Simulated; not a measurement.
# CH4, a composed functional: a self-consistent calculation at fixed positions

Program: an electronic-structure code (development build), plane waves with its own PAW datasets. The system is an isolated atom, molecule or cluster in a periodic box.

## Input

Lengths are in Å, energies in eV and positions fractional. Keys for the starting density, mixing and convergence are left out.

```yaml
crystal:
  lattice:
    - [12.312282, 0.0, 0.0]
    - [0.0, 12.345008, 0.0]
    - [0.0, 0.0, 12.266463]
  atoms:
    - { symbol: C, position: [0.519411252, 0.488985675, 0.507266682] }
    - { symbol: H, position: [0.528829455, 0.43060834, 0.566634363] }
    - { symbol: H, position: [0.54956399, 0.56939166, 0.535137208] }
    - { symbol: H, position: [0.568247101, 0.459540707, 0.433365637] }
    - { symbol: H, position: [0.431752899, 0.499209713, 0.484133268] }
kpoints:
  mp_grid: { grid: [1, 1, 1], shift: [0.0, 0.0, 0.0] }
magnetization:
  spin_polarized: false
scf:
  occupations: { method: gaussian, width: 0.0132 }
  lower_state_search: "off"
hamiltonian:
  pseudopotentials: { kind: paw }
  xc: { exchange: r2scan, correlation: pbesol }
basis:
  ecutwfc: 500
```

## Result

- Free energy: -318.3528 eV per cell, -63.6706 eV per atom (its zero depends on the PAW datasets)
- Energy extrapolated to zero smearing: -318.3528 eV per cell
- Valence electrons: 8
- k-points at the start of the run: 1
- Spin: not polarised

Electrons near each atom are the smooth valence density's integral over a sphere (radii in Å: C 1.06, H 0.66). The spheres may overlap, only waves up to 11 Å⁻¹ are summed, and the values aren't ionic charges.

| Atom | Electrons |
|---|---|
| C 1 | 4.56 |
| H 2 | 0.96 |
| H 3 | 0.85 |
| H 4 | 0.82 |
| H 5 | 0.84 |

Long-wave Fourier components of the smooth valence density, as its integral over the cell times exp(-iG·r), in electrons:

| h k l | d, Å | Re | Im |
|---|---|---|---|
| 0 1 0 | 12.345 | -7.56 | -0.51 |
| 1 0 0 | 12.312 | -7.52 | 0.94 |
| 0 0 1 | 12.267 | -7.58 | 0.29 |
| 1 1 0 | 8.718 | 7.18 | -0.38 |
| 1 -1 0 | 8.718 | 7.03 | -1.36 |
| 0 1 1 | 8.701 | 7.16 | 0.22 |
| 0 1 -1 | 8.701 | 7.18 | 0.70 |
| 1 0 1 | 8.690 | 7.09 | -1.17 |
| 1 0 -1 | 8.690 | 7.15 | -0.57 |
| 1 1 1 | 7.106 | -6.77 | 0.59 |
| 1 1 -1 | 7.106 | -6.82 | 0.13 |
| 1 -1 1 | 7.106 | -6.65 | 1.52 |
| 1 -1 -1 | 7.106 | -6.70 | 0.95 |
| 0 2 0 | 6.173 | 6.39 | 0.93 |

This state isn't known to be the ground state.
